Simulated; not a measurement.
# PrSi2Mn2, PBE: a self-consistent calculation at fixed positions

Program: an electronic-structure code (development build), plane waves with its own PAW datasets. The cell is a known structure type with other elements put in, then strained and with its atoms displaced. It was generated, and needn't be a real material.

## Input

Lengths are in Å, energies in eV and positions fractional. Keys for the starting density, mixing and convergence are left out.

```yaml
crystal:
  lattice:
    - [0.002312, 4.048971, -0.084973]
    - [4.148824, 0.002312, -0.102585]
    - [2.212348, 2.138939, -5.287495]
  atoms:
    - { symbol: Pr, position: [0.962777, 0.03605, 0.995628] }
    - { symbol: Si, position: [0.402901, 0.417693, 0.255591] }
    - { symbol: Si, position: [0.59594, 0.633557, 0.711033] }
    - { symbol: Mn, position: [0.77714, 0.29691, 0.450213] }
    - { symbol: Mn, position: [0.24617, 0.761754, 0.468932] }
kpoints:
  mp_grid: { grid: [5, 5, 4], shift: [0.0, 0.5, 0.0] }
magnetization:
  spin_polarized: false
scf:
  occupations: { method: fermi_dirac }
  lower_state_search: "off"
hamiltonian:
  pseudopotentials: { kind: paw }
  xc: pbe
basis:
  ecutwfc: 420
```

## Result

- Free energy: -16005.0409 eV per cell, -3201.0082 eV per atom (its zero depends on the PAW datasets)
- Energy extrapolated to zero smearing: -16004.7760 eV per cell
- Valence electrons: 51
- k-points at the start of the run: 51
- Spin: not polarised

Electrons near each atom are the smooth valence density's integral over a sphere (radii in Å: Pr 1.40, Si 1.40, Mn 1.40). The spheres may overlap, only waves up to 11 Å⁻¹ are summed, and the values aren't ionic charges.

| Atom | Electrons |
|---|---|
| Pr 1 | 10.41 |
| Si 2 | 3.86 |
| Si 3 | 3.52 |
| Mn 4 | 14.81 |
| Mn 5 | 14.81 |

Long-wave Fourier components of the smooth valence density, as its integral over the cell times exp(-iG·r), in electrons:

| h k l | d, Å | Re | Im |
|---|---|---|---|
| 0 0 1 | 5.185 | -16.7 | -6.46 |
| 0 1 1 | 3.918 | 6.78 | -1.32 |
| 1 0 1 | 3.825 | 4.71 | 1.62 |
| 0 1 0 | 3.783 | 1.79 | -0.73 |
| 1 0 0 | 3.716 | 6.42 | 1.52 |
| 1 -1 0 | 2.896 | -13.6 | 0.42 |
| 1 1 1 | 2.894 | -13.1 | 0.15 |
| 0 1 2 | 2.724 | 6.34 | -0.73 |
| 1 0 2 | 2.686 | 5.53 | 1.45 |
| 1 1 2 | 2.602 | 21.8 | 4.92 |
| 0 0 2 | 2.593 | 19.3 | 9.06 |
| 0 1 -1 | 2.591 | 8.04 | -2.72 |
| 1 0 -1 | 2.574 | 2.31 | 1.74 |
| 1 -1 -1 | 2.534 | 21.9 | -0.91 |

This state isn't known to be the ground state.
